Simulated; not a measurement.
# Au4Er2Si4, r2SCAN: a self-consistent calculation at fixed positions

Program: an electronic-structure code (development build), plane waves with its own PAW datasets. The cell matches entry 1510395 of the Crystallography Open Database, at 1.049 times its volume per atom.

## Input

Lengths are in Å, energies in eV and positions fractional. Keys for the starting density, mixing and convergence are left out.

```yaml
crystal:
  lattice:
    - [0.0, 4.31232485, 0.0]
    - [2.15616243, -2.15616243, 5.16686425]
    - [-4.31232485, 0.0, 10.3337285]
  atoms:
    - { symbol: Au, position: [0.125, 0.25, 0.625] }
    - { symbol: Au, position: [0.625, 0.25, 0.125] }
    - { symbol: Au, position: [0.375, 0.75, 0.875] }
    - { symbol: Au, position: [0.875, 0.75, 0.375] }
    - { symbol: Er, position: [0.0, 0.0, 0.0] }
    - { symbol: Er, position: [0.5, 0.0, 0.5] }
    - { symbol: Si, position: [0.195, 0.39, 0.195] }
    - { symbol: Si, position: [0.695, 0.39, 0.695] }
    - { symbol: Si, position: [0.305, 0.61, 0.305] }
    - { symbol: Si, position: [0.805, 0.61, 0.805] }
kpoints:
  mp_grid: { grid: [5, 5, 3], shift: [0.0, 0.5, 0.0] }
magnetization:
  spin_polarized: true
scf:
  occupations: { method: methfessel_paxton, width: 0.0461 }
hamiltonian:
  pseudopotentials: { kind: paw }
  xc: r2scan
basis:
  ecutwfc: 500
```

## Result

- Free energy: -79415.0153 eV per cell, -7941.5015 eV per atom (its zero depends on the PAW datasets)
- Energy extrapolated to zero smearing: -79415.0159 eV per cell
- Valence electrons: 136
- k-points at the start of the run: 24
- Spin: collinear
- Total spin moment of the cell: about 5.5 μB

Electrons near each atom are the smooth valence density's integral over a sphere (radii in Å: Au 1.40, Er 1.40, Si 1.40). The spheres may overlap, only waves up to 11 Å⁻¹ are summed, and the values aren't ionic charges. The spin moments are the program's own, from other spheres that don't overlap.

| Atom | Electrons | Spin moment, μB |
|---|---|---|
| Au 1 | 18.00 | 0.00 |
| Au 2 | 18.00 | 0.00 |
| Au 3 | 18.00 | 0.00 |
| Au 4 | 18.00 | 0.00 |
| Er 5 | 19.72 | 2.78 |
| Er 6 | 19.72 | 2.78 |
| Si 7 | 3.53 | -0.01 |
| Si 8 | 3.53 | -0.01 |
| Si 9 | 3.53 | -0.01 |
| Si 10 | 3.53 | -0.01 |

Long-wave Fourier components of the smooth valence density, as the integral over the cell of the density times exp(-iG·r), in electrons:

| h k l | d, Å | Re | Im |
|---|---|---|---|
| 0 1 2 | 5.167 | -24.9 | 0.00 |
| 0 1 0 | 3.980 | 27.5 | 0.00 |
| 0 0 2 | 3.980 | 27.5 | 0.00 |
| 1 -1 -1 | 3.980 | 27.5 | 0.00 |
| 1 0 1 | 3.980 | 27.5 | 0.00 |
| 1 0 -1 | 3.049 | -14.2 | 0.00 |
| 1 -1 1 | 3.049 | -14.2 | 0.00 |
| 0 2 2 | 2.691 | 27.9 | 0.00 |
| 0 1 4 | 2.691 | 27.9 | 0.00 |
| 1 1 3 | 2.691 | 27.9 | 0.00 |
| 1 -2 -3 | 2.691 | 27.9 | 0.00 |
| 1 1 1 | 2.626 | 67.8 | 0.00 |
| 1 -2 -1 | 2.626 | 67.8 | 0.00 |
| 1 -1 -3 | 2.626 | 67.8 | 0.00 |

This state isn't known to be the ground state. An open f shell has many self-consistent states, and a run often ends in a higher one.
